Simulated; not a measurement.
# PbYF6, PBEsol with spin-orbit coupling: a self-consistent calculation at fixed positions

Program: an electronic-structure code (development build), plane waves with its own PAW datasets. The cell is a known structure type with other elements put in, at an estimated volume. It was generated, and needn't be a real material.

## Input

Lengths are in Å, energies in eV and positions fractional. Keys for the starting density, mixing and convergence are left out.

```yaml
crystal:
  lattice:
    - [5.632369, 0.0, 0.0]
    - [-2.816184, 4.877778, 0.0]
    - [0.0, -3.251848, 5.205234]
  atoms:
    - { symbol: Pb, position: [0.0, 0.0, 0.0] }
    - { symbol: "Y", position: [0.5, 0.0, 0.5] }
    - { symbol: F, position: [0.399, 0.214, 0.24] }
    - { symbol: F, position: [0.026, 0.425, 0.24] }
    - { symbol: F, position: [0.815, 0.841, 0.24] }
    - { symbol: F, position: [0.601, 0.786, 0.76] }
    - { symbol: F, position: [0.974, 0.575, 0.76] }
    - { symbol: F, position: [0.185, 0.159, 0.76] }
kpoints:
  mp_grid: { grid: [4, 4, 4], shift: [0.0, 0.0, 0.0] }
magnetization:
  noncollinear: true
  spin_orbit: true
scf:
  occupations: { method: fermi_dirac }
hamiltonian:
  pseudopotentials: { kind: paw_fr }
  xc: pbesol
basis:
  ecutwfc: 420
```

## Result

- Free energy: -20393.6384 eV per cell, -2549.2048 eV per atom (its zero depends on the PAW datasets)
- Energy extrapolated to zero smearing: -20393.5872 eV per cell
- Valence electrons: 67
- k-points at the start of the run: 64 (the crystal's symmetry wasn't imposed)
- Spin: spinor wavefunctions, with every site's spin moment under 0.01 μB

Electrons near each atom are the smooth valence density's integral over a sphere (radii in Å: Pb 1.40, Y 1.40, F 0.96). The spheres may overlap, only waves up to 11 Å⁻¹ are summed, and the values aren't ionic charges.

| Atom | Electrons |
|---|---|
| Pb 1 | 12.41 |
| Y 2 | 8.34 |
| F 3 | 6.67 |
| F 4 | 6.67 |
| F 5 | 6.67 |
| F 6 | 6.67 |
| F 7 | 6.67 |
| F 8 | 6.67 |

Long-wave Fourier components of the smooth valence density, as its integral over the cell times exp(-iG·r), in electrons:

| h k l | d, Å | Re | Im |
|---|---|---|---|
| 0 0 1 | 5.205 | 5.48 | 0.00 |
| 0 1 -1 | 4.656 | 10.4 | 0.00 |
| 1 0 0 | 4.656 | 10.4 | 0.00 |
| 1 -1 0 | 4.656 | 10.4 | 0.00 |
| 0 1 0 | 4.137 | 14.6 | 0.00 |
| 1 0 -1 | 4.137 | 14.6 | 0.00 |
| 1 -1 1 | 4.137 | 14.6 | 0.00 |
| 1 0 1 | 3.048 | 15.0 | 0.00 |
| 1 -1 -1 | 3.048 | 15.0 | 0.00 |
| 0 1 -2 | 3.048 | 15.0 | 0.00 |
| 1 1 -1 | 2.816 | -2.16 | 0.00 |
| 1 -2 1 | 2.816 | -2.16 | 0.00 |
| 2 -1 0 | 2.816 | -2.16 | 0.00 |
| 0 1 1 | 2.630 | -4.05 | 0.00 |

This state isn't known to be the ground state.
